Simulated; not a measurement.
# Rh3SmB, PBE +U: a self-consistent calculation at fixed positions

Program: an electronic-structure code (development build), plane waves with its own PAW datasets. The cell matches entry 1511314 of the Crystallography Open Database, at 1.015 times its volume per atom.

## Input

Lengths are in Å, energies in eV and positions fractional. Keys for the starting density, mixing and convergence are left out.

```yaml
crystal:
  lattice:
    - [4.21620528, 0.0, 0.0]
    - [0.0, 4.21620528, 0.0]
    - [0.0, 0.0, 4.21620528]
  atoms:
    - { symbol: Rh, position: [0.0, 0.5, 0.5], spin: 1.0 }
    - { symbol: Rh, position: [0.5, 0.0, 0.5], spin: 1.0 }
    - { symbol: Rh, position: [0.5, 0.5, 0.0], spin: 1.0 }
    - { symbol: Sm, position: [0.0, 0.0, 0.0], spin: 5.0 }
    - { symbol: B, position: [0.5, 0.5, 0.5] }
kpoints:
  mp_grid: { grid: [4, 4, 4], shift: [0.5, 0.5, 0.5] }
magnetization:
  spin_polarized: true
scf:
  occupations: { method: fermi_dirac }
  lower_state_search: full
hamiltonian:
  pseudopotentials: { kind: paw }
  xc: pbe
  hubbard:
    projectors: all-electron-ortho-atomic
    sites:
      - { species: Rh, l: d, u: 4.73, j: 0.62 }
      - { species: Sm, l: f, u: 6.16, j: 0.45 }
basis:
  ecutwfc: 420
```

## Result

- Free energy: -27603.1168 eV per cell, -5520.6234 eV per atom (its zero depends on the PAW datasets)
- Energy extrapolated to zero smearing: -27603.0950 eV per cell
- Valence electrons: 70
- k-points at the start of the run: 32 (the crystal's symmetry wasn't imposed)
- Spin: collinear
- Total spin moment of the cell: about 4.3 μB

Electrons near each atom are the smooth valence density's integral over a sphere (radii in Å: Rh 1.40, Sm 1.40, B 1.15). The spheres may overlap, only waves up to 11 Å⁻¹ are summed, and the values aren't ionic charges. The spin moments are the program's own, from other spheres that don't overlap.

| Atom | Electrons | Spin moment, μB |
|---|---|---|
| Rh 1 | 16.54 | -0.33 |
| Rh 2 | 16.54 | -0.33 |
| Rh 3 | 16.54 | -0.32 |
| Sm 4 | 13.65 | 5.08 |
| B 5 | 3.28 | 0.06 |

Long-wave Fourier components of the smooth valence density, as its integral over the cell times exp(-iG·r), in electrons:

| h k l | d, Å | Re | Im |
|---|---|---|---|
| 0 0 1 | 4.216 | -4.11 | 0.00 |
| 0 1 0 | 4.216 | -4.11 | 0.00 |
| 1 0 0 | 4.216 | -4.11 | 0.00 |
| 0 1 1 | 2.981 | -0.96 | 0.00 |
| 0 1 -1 | 2.981 | -0.96 | 0.00 |
| 1 0 1 | 2.981 | -0.96 | 0.00 |
| 1 0 -1 | 2.981 | -0.96 | 0.00 |
| 1 1 0 | 2.981 | -0.96 | 0.00 |
| 1 -1 0 | 2.981 | -0.97 | 0.00 |
| 1 1 1 | 2.434 | 32.1 | 0.00 |
| 1 1 -1 | 2.434 | 32.1 | 0.00 |
| 1 -1 1 | 2.434 | 32.1 | 0.00 |
| 1 -1 -1 | 2.434 | 32.1 | 0.00 |
| 0 0 2 | 2.108 | 27.8 | 0.00 |

This state isn't known to be the ground state. An open f shell has many self-consistent states, and a run often ends in a higher one.
